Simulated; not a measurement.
# Hg4LiFe6, a composed functional: a self-consistent calculation at fixed positions

Program: an electronic-structure code (development build), plane waves with its own PAW datasets. The cell is a known structure type with other elements put in, at an estimated volume. It was generated, and needn't be a real material.

## Input

Lengths are in Å, energies in eV and positions fractional. Keys for the starting density, mixing and convergence are left out.

```yaml
crystal:
  lattice:
    - [5.356077, 0.0, 0.0]
    - [-2.678039, 4.638501, 0.0]
    - [0.0, -3.092331, 6.957412]
  atoms:
    - { symbol: Hg, position: [0.333, 0.666, 0.999] }
    - { symbol: Hg, position: [0.667, 0.334, 0.001] }
    - { symbol: Li, position: [0.0, 0.0, 0.0] }
    - { symbol: Fe, position: [0.603, 0.706, 0.309] }
    - { symbol: Fe, position: [0.603, 0.206, 0.309] }
    - { symbol: Fe, position: [0.103, 0.706, 0.309] }
    - { symbol: Fe, position: [0.397, 0.294, 0.691] }
    - { symbol: Fe, position: [0.897, 0.294, 0.691] }
    - { symbol: Fe, position: [0.397, 0.794, 0.691] }
    - { symbol: Hg, position: [0.126, 0.252, 0.378] }
    - { symbol: Hg, position: [0.874, 0.748, 0.622] }
kpoints:
  mp_grid: { grid: [4, 4, 3], shift: [0.0, 0.0, 0.5] }
magnetization:
  spin_polarized: false
scf:
  occupations: { method: methfessel_paxton, width: 0.0149 }
  lower_state_search: "off"
hamiltonian:
  pseudopotentials: { kind: paw }
  xc: { exchange: r2scan, correlation: pbe }
basis:
  ecutwfc: 500
```

## Result

- Free energy: -82408.7623 eV per cell, -7491.7057 eV per atom (its zero depends on the PAW datasets)
- Energy extrapolated to zero smearing: -82408.7622 eV per cell
- Valence electrons: 179
- k-points at the start of the run: 17
- Spin: not polarised

Electrons near each atom are the smooth valence density's integral over a sphere (radii in Å: Hg 1.40, Li 1.40, Fe 1.40). The spheres may overlap, only waves up to 11 Å⁻¹ are summed, and the values aren't ionic charges.

| Atom | Electrons |
|---|---|
| Hg 1 | 18.82 |
| Hg 2 | 18.82 |
| Li 3 | 2.59 |
| Fe 4 | 15.58 |
| Fe 5 | 15.58 |
| Fe 6 | 15.58 |
| Fe 7 | 15.58 |
| Fe 8 | 15.58 |
| Fe 9 | 15.58 |
| Hg 10 | 18.87 |
| Hg 11 | 18.87 |

Long-wave Fourier components of the smooth valence density, as its integral over the cell times exp(-iG·r), in electrons:

| h k l | d, Å | Re | Im |
|---|---|---|---|
| 0 0 1 | 6.957 | -19.6 | 0.00 |
| 0 1 -1 | 4.528 | -13.0 | 0.00 |
| 1 0 0 | 4.528 | -13.0 | 0.00 |
| 1 -1 0 | 4.528 | -13.0 | 0.00 |
| 0 1 0 | 4.239 | -21.2 | 0.00 |
| 1 0 -1 | 4.239 | -21.2 | 0.00 |
| 1 -1 1 | 4.239 | -21.2 | 0.00 |
| 0 0 2 | 3.479 | -23.9 | 0.00 |
| 0 1 -2 | 3.467 | -18.6 | 0.00 |
| 1 0 1 | 3.467 | -18.6 | 0.00 |
| 1 -1 -1 | 3.467 | -18.6 | 0.00 |
| 0 1 1 | 3.103 | -5.59 | 0.00 |
| 1 0 -2 | 3.103 | -5.59 | 0.00 |
| 1 -1 2 | 3.103 | -5.59 | 0.00 |

This state isn't known to be the ground state.
